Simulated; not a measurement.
# Si2Y, HSE06: a self-consistent calculation at fixed positions

Program: an electronic-structure code (development build), plane waves with its own PAW datasets. The cell is a known structure type with other elements put in, at an estimated volume. It was generated, and needn't be a real material.

## Input

Lengths are in Å, energies in eV and positions fractional. Keys for the starting density, mixing and convergence are left out.

```yaml
crystal:
  lattice:
    - [2.060387, 3.568692, 0.0]
    - [-2.060387, 3.568692, 0.0]
    - [0.0, 0.0, 4.023896]
  atoms:
    - { symbol: Si, position: [0.3333, 0.3334, 0.5] }
    - { symbol: Si, position: [0.6666, 0.6667, 0.5] }
    - { symbol: "Y", position: [0.0, 0.0, 0.0] }
kpoints:
  mp_grid: { grid: [3, 3, 3], shift: [0, 0, 0] }
magnetization:
  spin_polarized: false
scf:
  occupations: { method: gaussian, width: 0.0348 }
hamiltonian:
  pseudopotentials: { kind: paw }
  xc: hse06
basis:
  ecutwfc: 420
```

## Result

The hybrid ran on the mesh above. Its free energy and density were then corrected to a 5×5×5 mesh, by adding the change that a PBE run showed between the two meshes.

- Free energy: -5125.3648 eV per cell, -1708.4549 eV per atom (its zero depends on the PAW datasets)
- Valence electrons: 19
- k-points at the start of the run: 8
- Spin: not polarised

Electrons near each atom are the smooth valence density's integral over a sphere (radii in Å: Si 1.40, Y 1.40). The spheres may overlap, only waves up to 11 Å⁻¹ are summed, and the values aren't ionic charges.

| Atom | Electrons |
|---|---|
| Si 1 | 3.54 |
| Si 2 | 3.54 |
| Y 3 | 8.85 |

Long-wave Fourier components of the smooth valence density, as its integral over the cell times exp(-iG·r), in electrons:

| h k l | d, Å | Re | Im |
|---|---|---|---|
| 0 0 1 | 4.024 | 2.98 | 0.00 |
| 0 1 0 | 3.569 | 4.60 | 0.00 |
| 1 0 0 | 3.569 | 4.60 | 0.00 |
| 1 1 0 | 3.569 | 4.64 | 0.00 |
| 0 1 1 | 2.670 | 5.17 | 0.00 |
| 0 1 -1 | 2.670 | 5.17 | 0.00 |
| 1 0 1 | 2.670 | 5.17 | 0.00 |
| 1 0 -1 | 2.670 | 5.17 | 0.00 |
| 1 1 1 | 2.670 | 5.13 | 0.00 |
| 1 1 -1 | 2.670 | 5.13 | 0.00 |
| 1 -1 0 | 2.060 | 3.07 | 0.00 |
| 1 2 0 | 2.060 | 3.18 | 0.00 |
| 2 1 0 | 2.060 | 3.18 | 0.00 |
| 0 0 2 | 2.012 | 2.86 | 0.00 |

This state isn't known to be the ground state.
